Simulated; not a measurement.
# Os8Lu4Si8, PBE: a self-consistent calculation at fixed positions

Program: an electronic-structure code (development build), plane waves with its own PAW datasets. The cell is a slab in vacuum. It was generated, and needn't be a real material.

## Input

Lengths are in Å, energies in eV and positions fractional. Keys for the starting density, mixing and convergence are left out.

```yaml
crystal:
  lattice:
    - [4.00667, 0.0, 0.0]
    - [1.933593, -5.080799, 0.0]
    - [0.0, 0.0, 26.056709]
  atoms:
    - { symbol: Os, position: [0.664236, 0.717049, 0.085863] }
    - { symbol: Os, position: [0.609052, 0.911131, 0.228498] }
    - { symbol: Os, position: [0.489401, 0.2722, 0.377313] }
    - { symbol: Os, position: [0.348496, 0.529706, 0.526728] }
    - { symbol: Os, position: [0.265959, 0.511713, 0.013436] }
    - { symbol: Os, position: [0.151102, 0.792785, 0.153904] }
    - { symbol: Os, position: [0.013564, 0.095192, 0.299996] }
    - { symbol: Os, position: [0.942875, 0.385994, 0.453465] }
    - { symbol: Lu, position: [0.967316, 0.068674, 0.042224] }
    - { symbol: Lu, position: [0.812092, 0.339295, 0.189135] }
    - { symbol: Lu, position: [0.724179, 0.653351, 0.339893] }
    - { symbol: Lu, position: [0.570123, 0.032866, 0.477221] }
    - { symbol: Si, position: [0.307681, 0.477582, 0.10247] }
    - { symbol: Si, position: [0.205899, 0.754039, 0.244049] }
    - { symbol: Si, position: [0.08005, 0.017803, 0.397213] }
    - { symbol: Si, position: [0.966518, 0.351328, 0.536416] }
    - { symbol: Si, position: [0.467443, 0.016607, 0.136979] }
    - { symbol: Si, position: [0.399598, 0.330953, 0.282006] }
    - { symbol: Si, position: [0.309196, 0.602782, 0.434847] }
    - { symbol: Si, position: [0.215722, 0.89114, 0.572288] }
kpoints:
  mp_grid: { grid: [5, 4, 1], shift: [0.0, 0.5, 0.0] }
magnetization:
  spin_polarized: false
scf:
  occupations: { method: fermi_dirac }
  lower_state_search: "off"
hamiltonian:
  pseudopotentials: { kind: paw }
  xc: pbe
basis:
  ecutwfc: 420
```

## Result

- Free energy: -155090.9887 eV per cell, -7754.5494 eV per atom (its zero depends on the PAW datasets)
- Energy extrapolated to zero smearing: -155090.7638 eV per cell
- Valence electrons: 260
- k-points at the start of the run: 10
- Spin: not polarised

Electrons near each atom are the smooth valence density's integral over a sphere (radii in Å: Os 1.40, Lu 1.40, Si 1.40). The spheres may overlap, only waves up to 11 Å⁻¹ are summed, and the values aren't ionic charges.

| Atom | Electrons |
|---|---|
| Os 1 | 15.42 |
| Os 2 | 15.41 |
| Os 3 | 15.29 |
| Os 4 | 15.46 |
| Os 5 | 14.69 |
| Os 6 | 15.69 |
| Os 7 | 15.21 |
| Os 8 | 15.57 |
| Lu 9 | 22.84 |
| Lu 10 | 22.97 |
| Lu 11 | 22.95 |
| Lu 12 | 23.13 |
| Si 13 | 4.69 |
| Si 14 | 4.91 |
| Si 15 | 4.10 |
| Si 16 | 4.61 |
| Si 17 | 5.11 |
| Si 18 | 4.04 |
| Si 19 | 4.51 |
| Si 20 | 3.38 |

Long-wave Fourier components of the smooth valence density, as its integral over the cell times exp(-iG·r), in electrons:

| h k l | d, Å | Re | Im |
|---|---|---|---|
| 0 0 1 | 26.057 | -20.3 | -135 |
| 0 0 2 | 13.028 | 36.5 | -11.6 |
| 0 0 3 | 8.686 | -16.0 | -34.6 |
| 0 0 4 | 6.514 | 28.4 | -13.8 |
| 0 0 5 | 5.211 | -2.00 | -9.60 |
| 0 1 0 | 5.081 | 1.61 | -6.53 |
| 0 1 1 | 4.987 | 8.25 | 10.0 |
| 0 1 -1 | 4.987 | 7.77 | 22.5 |
| 0 1 2 | 4.734 | 10.3 | -15.7 |
| 0 1 -2 | 4.734 | -20.1 | -4.32 |
| 0 1 3 | 4.386 | -4.17 | 4.09 |
| 0 1 -3 | 4.386 | -0.16 | 7.12 |
| 0 0 6 | 4.343 | 45.4 | -30.3 |
| 0 1 4 | 4.006 | 40.6 | -21.6 |

This state isn't known to be the ground state.
